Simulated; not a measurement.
# O3Sn2Cs2, PBE: a self-consistent calculation at fixed positions

Program: an electronic-structure code (development build), plane waves with its own PAW datasets. The cell is a known structure type with other elements put in, then strained and with its atoms displaced. It was generated, and needn't be a real material.

## Input

Lengths are in Å, energies in eV and positions fractional. Keys for the starting density, mixing and convergence are left out.

```yaml
crystal:
  lattice:
    - [3.218266, 5.49217, 0.019175]
    - [-3.109677, 5.429477, 0.059235]
    - [-0.069329, -3.603103, 5.074075]
  atoms:
    - { symbol: O, position: [0.0115, 0.992548, 0.489077] }
    - { symbol: O, position: [0.495998, 0.995508, 0.498298] }
    - { symbol: O, position: [0.989122, 0.496601, 0.489445] }
    - { symbol: Sn, position: [0.235347, 0.218282, 0.687599] }
    - { symbol: Sn, position: [0.768367, 0.750835, 0.310574] }
    - { symbol: Cs, position: [0.015465, 0.008938, 0.011732] }
    - { symbol: Cs, position: [0.490381, 0.538513, 0.502585] }
kpoints:
  mp_grid: { grid: [4, 4, 4], shift: [0.0, 0.0, 0.0] }
magnetization:
  spin_polarized: false
scf:
  occupations: { method: fermi_dirac }
  lower_state_search: "off"
hamiltonian:
  pseudopotentials: { kind: paw }
  xc: pbe
basis:
  ecutwfc: 420
```

## Result

- Free energy: -25094.0559 eV per cell, -3584.8651 eV per atom (its zero depends on the PAW datasets)
- Energy extrapolated to zero smearing: -25094.0556 eV per cell
- Valence electrons: 64
- k-points at the start of the run: 36
- Spin: not polarised

Electrons near each atom are the smooth valence density's integral over a sphere (radii in Å: O 0.95, Sn 1.40, Cs 1.40). The spheres may overlap, only waves up to 11 Å⁻¹ are summed, and the values aren't ionic charges.

| Atom | Electrons |
|---|---|
| O 1 | 5.65 |
| O 2 | 5.68 |
| O 3 | 5.73 |
| Sn 4 | 12.48 |
| Sn 5 | 12.50 |
| Cs 6 | 6.72 |
| Cs 7 | 6.73 |

Long-wave Fourier components of the smooth valence density, as the integral over the cell of the density times exp(-iG·r), in electrons:

| h k l | d, Å | Re | Im |
|---|---|---|---|
| 1 0 0 | 5.188 | 7.81 | -1.13 |
| 0 1 0 | 5.145 | 8.01 | 1.59 |
| 1 1 -1 | 5.118 | 9.55 | 1.71 |
| 0 0 1 | 5.099 | -25.0 | -1.20 |
| 1 0 -1 | 4.486 | -15.1 | 1.45 |
| 1 1 0 | 4.475 | -15.5 | -4.41 |
| 0 1 -1 | 4.388 | -15.2 | -3.08 |
| 2 1 -1 | 3.183 | 19.0 | 1.12 |
| 1 -1 0 | 3.163 | 18.6 | -1.75 |
| 0 1 1 | 3.154 | 16.7 | -0.06 |
| 1 0 1 | 3.138 | 16.8 | -0.94 |
| 1 2 -1 | 3.128 | 18.1 | 1.56 |
| 1 1 -2 | 3.111 | 15.8 | -0.17 |
| 2 0 -1 | 2.719 | -10.1 | -0.27 |

This state isn't known to be the ground state.
